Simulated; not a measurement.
# Au4Ba2P8, r2SCAN: a self-consistent calculation at fixed positions

Program: an electronic-structure code (development build), plane waves with its own PAW datasets. The cell is disordered. It was generated, and needn't be a real material.

## Input

Lengths are in Å, energies in eV and positions fractional. Keys for the starting density, mixing and convergence are left out.

```yaml
crystal:
  lattice:
    - [6.932305, 0.52262, 0.167484]
    - [1.494454, 6.96447, 0.970055]
    - [-0.304531, 0.236893, 7.638988]
  atoms:
    - { symbol: Au, position: [0.290758, 0.062213, 0.248692] }
    - { symbol: Au, position: [0.206194, 0.843335, 0.849215] }
    - { symbol: Au, position: [0.591411, 0.865305, 0.007819] }
    - { symbol: Au, position: [0.765973, 0.973838, 0.609524] }
    - { symbol: Ba, position: [0.535995, 0.375344, 0.819591] }
    - { symbol: Ba, position: [0.905895, 0.415963, 0.41102] }
    - { symbol: P, position: [0.137931, 0.746606, 0.523458] }
    - { symbol: P, position: [0.09876, 0.227422, 0.915608] }
    - { symbol: P, position: [0.237608, 0.699313, 0.208263] }
    - { symbol: P, position: [0.967578, 0.597535, 0.785924] }
    - { symbol: P, position: [0.332679, 0.105215, 0.602076] }
    - { symbol: P, position: [0.859387, 0.8899, 0.270929] }
    - { symbol: P, position: [0.487141, 0.349893, 0.253316] }
    - { symbol: P, position: [0.51368, 0.762621, 0.51143] }
kpoints:
  mp_grid: { grid: [3, 3, 3], shift: [0.0, 0.0, 0.5] }
magnetization:
  spin_polarized: false
scf:
  occupations: { method: fermi_dirac }
  lower_state_search: "off"
hamiltonian:
  pseudopotentials: { kind: paw }
  xc: r2scan
basis:
  ecutwfc: 500
```

## Result

- Free energy: -70652.9794 eV per cell, -5046.6414 eV per atom (its zero depends on the PAW datasets)
- Energy extrapolated to zero smearing: -70652.8560 eV per cell
- Valence electrons: 136
- k-points at the start of the run: 14
- Spin: not polarised

Electrons near each atom are the smooth valence density's integral over a sphere (radii in Å: Au 1.40, Ba 1.40, P 1.39). The spheres may overlap, only waves up to 11 Å⁻¹ are summed, and the values aren't ionic charges.

| Atom | Electrons |
|---|---|
| Au 1 | 17.70 |
| Au 2 | 17.72 |
| Au 3 | 17.67 |
| Au 4 | 17.72 |
| Ba 5 | 7.32 |
| Ba 6 | 7.33 |
| P 7 | 4.29 |
| P 8 | 4.09 |
| P 9 | 4.14 |
| P 10 | 4.14 |
| P 11 | 4.09 |
| P 12 | 4.08 |
| P 13 | 4.10 |
| P 14 | 4.14 |

Long-wave Fourier components of the smooth valence density, as its integral over the cell times exp(-iG·r), in electrons:

| h k l | d, Å | Re | Im |
|---|---|---|---|
| 0 0 1 | 7.540 | 4.26 | 7.16 |
| 0 1 0 | 6.797 | 41.7 | 21.1 |
| 1 0 0 | 6.657 | -10.8 | -9.67 |
| 1 1 0 | 5.640 | -9.40 | -4.71 |
| 0 1 1 | 5.529 | -9.39 | 11.7 |
| 1 0 -1 | 5.148 | -3.26 | -18.8 |
| 1 0 1 | 4.846 | -23.5 | -7.38 |
| 1 1 1 | 4.718 | -18.0 | 4.31 |
| 0 1 -1 | 4.675 | 15.7 | 10.8 |
| 1 1 -1 | 4.339 | 13.6 | -30.1 |
| 1 -1 0 | 4.189 | -8.06 | -4.58 |
| 1 -1 -1 | 3.904 | 4.94 | 2.91 |
| 0 0 2 | 3.770 | -5.24 | 5.29 |
| 0 1 2 | 3.559 | -1.39 | -1.12 |

This state isn't known to be the ground state.
